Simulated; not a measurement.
# O6Se2Ag6N2, r2SCAN: a self-consistent calculation at fixed positions

Program: an electronic-structure code (development build), plane waves with its own PAW datasets. The cell is a known structure type with other elements put in, at an estimated volume, with no exact symmetry. It was generated, and needn't be a real material.

## Input

Lengths are in Å, energies in eV and positions fractional. Keys for the starting density, mixing and convergence are left out.

```yaml
crystal:
  lattice:
    - [4.16824202, 2.41079306, 3.73063209]
    - [-4.17421787, 2.4097587, 3.73796888]
    - [-0.0038843, -4.82454724, 3.73687496]
  atoms:
    - { symbol: O, position: [0.182173, 0.150364, 0.837106] }
    - { symbol: O, position: [0.850582, 0.209037, 0.130849] }
    - { symbol: O, position: [0.141067, 0.843397, 0.193687] }
    - { symbol: O, position: [0.362642, 0.596122, 0.678097] }
    - { symbol: O, position: [0.634142, 0.688172, 0.347844] }
    - { symbol: O, position: [0.703744, 0.336171, 0.673688] }
    - { symbol: Se, position: [0.018637, 0.99867, 0.024167] }
    - { symbol: Se, position: [0.502079, 0.498393, 0.501835] }
    - { symbol: Ag, position: [0.978861, 0.836451, 0.545591] }
    - { symbol: Ag, position: [0.493656, 0.967877, 0.840466] }
    - { symbol: Ag, position: [0.81061, 0.547034, 0.96538] }
    - { symbol: Ag, position: [0.01703, 0.339112, 0.50412] }
    - { symbol: Ag, position: [0.340757, 0.498438, 0.037643] }
    - { symbol: Ag, position: [0.474595, 0.02275, 0.310528] }
    - { symbol: "N", position: [0.858437, 0.857593, 0.833514] }
    - { symbol: "N", position: [0.346577, 0.344264, 0.330425] }
kpoints:
  mp_grid: { grid: [3, 3, 3], shift: [0.0, 0.5, 0.5] }
magnetization:
  spin_polarized: false
scf:
  occupations: { method: fermi_dirac }
  lower_state_search: "off"
hamiltonian:
  pseudopotentials: { kind: paw }
  xc: r2scan
basis:
  ecutwfc: 500
```

## Result

- Free energy: -60743.4110 eV per cell, -3796.4632 eV per atom (its zero depends on the PAW datasets)
- Energy extrapolated to zero smearing: -60743.4079 eV per cell
- Valence electrons: 192
- k-points at the start of the run: 14
- Spin: not polarised

Electrons near each atom are the smooth valence density's integral over a sphere (radii in Å: O 0.95, Se 1.40, Ag 1.40, N 1.02). The spheres may overlap, only waves up to 11 Å⁻¹ are summed, and the values aren't ionic charges.

| Atom | Electrons |
|---|---|
| O 1 | 5.72 |
| O 2 | 5.70 |
| O 3 | 5.93 |
| O 4 | 6.14 |
| O 5 | 5.79 |
| O 6 | 5.63 |
| Se 7 | 17.63 |
| Se 8 | 18.14 |
| Ag 9 | 18.30 |
| Ag 10 | 18.02 |
| Ag 11 | 18.15 |
| Ag 12 | 18.07 |
| Ag 13 | 18.19 |
| Ag 14 | 18.10 |
| N 15 | 5.05 |
| N 16 | 5.03 |

Long-wave Fourier components of the smooth valence density, as its integral over the cell times exp(-iG·r), in electrons:

| h k l | d, Å | Re | Im |
|---|---|---|---|
| 0 0 1 | 6.080 | 3.00 | 2.38 |
| 0 1 0 | 6.076 | -1.57 | 3.80 |
| 1 0 0 | 6.069 | -2.49 | -2.64 |
| 0 1 1 | 4.432 | 3.36 | 2.26 |
| 1 1 0 | 4.428 | 2.89 | -4.87 |
| 1 0 1 | 4.425 | -7.86 | 5.98 |
| 1 0 -1 | 4.176 | 9.65 | -6.75 |
| 0 1 -1 | 4.175 | 14.5 | 6.81 |
| 1 -1 0 | 4.171 | 15.7 | -3.48 |
| 1 1 1 | 3.735 | 3.71 | -5.59 |
| 1 1 -1 | 3.442 | -2.75 | -2.34 |
| 1 -1 -1 | 3.441 | -1.93 | -4.48 |
| 1 -1 1 | 3.438 | 1.87 | -2.77 |
| 0 0 2 | 3.040 | 36.5 | 8.39 |

This state isn't known to be the ground state.
